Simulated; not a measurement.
# Rb3F3O3Mo, a composed functional: a self-consistent calculation at fixed positions

Program: an electronic-structure code (development build), plane waves with its own PAW datasets. The cell is a known structure type with other elements put in, at an estimated volume. It was generated, and needn't be a real material.

## Input

Lengths are in Å, energies in eV and positions fractional. Keys for the starting density, mixing and convergence are left out.

```yaml
crystal:
  lattice:
    - [0.0, -3.689748, 5.308171]
    - [3.117699, -1.973372, -5.308171]
    - [6.702203, 0.0, 0.0]
  atoms:
    - { symbol: Rb, position: [0.2275, 0.455, 0.3175] }
    - { symbol: F, position: [0.8246, 0.9566, 0.6908] }
    - { symbol: F, position: [0.3526, 0.1772, 0.6908] }
    - { symbol: F, position: [0.132, 0.4846, 0.6908] }
    - { symbol: O, position: [0.2542, 0.1548, 0.1533] }
    - { symbol: O, position: [0.6919, 0.9461, 0.1533] }
    - { symbol: O, position: [0.9006, 0.5925, 0.1533] }
    - { symbol: Mo, position: [0.0, 0.0, 0.0] }
    - { symbol: Rb, position: [0.7349, 0.4698, 0.7953] }
    - { symbol: Rb, position: [0.51, 0.02, 0.47] }
kpoints:
  mp_grid: { grid: [4, 4, 3], shift: [0.0, 0.0, 0.0] }
magnetization:
  spin_polarized: false
scf:
  occupations: { method: gaussian, width: 0.0735 }
  lower_state_search: "off"
hamiltonian:
  pseudopotentials: { kind: paw }
  xc:
    exchange: { pbe: { weight: 1.0, kappa: 0.5, mu: 0.1642 } }
    correlation: lda
basis:
  ecutwfc: 420
```

## Result

- Free energy: -18926.3341 eV per cell, -1892.6334 eV per atom (its zero depends on the PAW datasets)
- Energy extrapolated to zero smearing: -18926.3341 eV per cell
- Valence electrons: 80
- k-points at the start of the run: 26
- Spin: not polarised

Electrons near each atom are the smooth valence density's integral over a sphere (radii in Å: Rb 1.40, F 0.96, O 0.95, Mo 1.40). The spheres may overlap, only waves up to 11 Å⁻¹ are summed, and the values aren't ionic charges.

| Atom | Electrons |
|---|---|
| Rb 1 | 7.51 |
| F 2 | 6.66 |
| F 3 | 6.66 |
| F 4 | 6.66 |
| O 5 | 5.48 |
| O 6 | 5.48 |
| O 7 | 5.48 |
| Mo 8 | 12.23 |
| Rb 9 | 7.51 |
| Rb 10 | 7.52 |

Long-wave Fourier components of the smooth valence density, as the integral over the cell of the density times exp(-iG·r), in electrons:

| h k l | d, Å | Re | Im |
|---|---|---|---|
| 0 0 1 | 5.567 | 5.79 | 3.78 |
| 1 -1 0 | 5.308 | 10.3 | 0.91 |
| 0 1 1 | 5.308 | 10.3 | 0.91 |
| 1 0 0 | 5.308 | 10.3 | -0.91 |
| 0 1 0 | 4.650 | 10.5 | -8.07 |
| 1 0 1 | 4.650 | 10.5 | 8.07 |
| 1 -1 -1 | 4.650 | 10.5 | -8.07 |
| 1 -1 1 | 3.347 | 15.8 | -4.87 |
| 0 1 2 | 3.347 | 15.8 | -4.87 |
| 1 0 -1 | 3.347 | 15.8 | 4.87 |
| 1 -2 -1 | 3.232 | 9.15 | -2.02 |
| 1 1 1 | 3.232 | 9.15 | -2.02 |
| 2 -1 0 | 3.232 | 9.15 | 2.02 |
| 0 1 -1 | 2.868 | 1.14 | 3.75 |

This state isn't known to be the ground state.
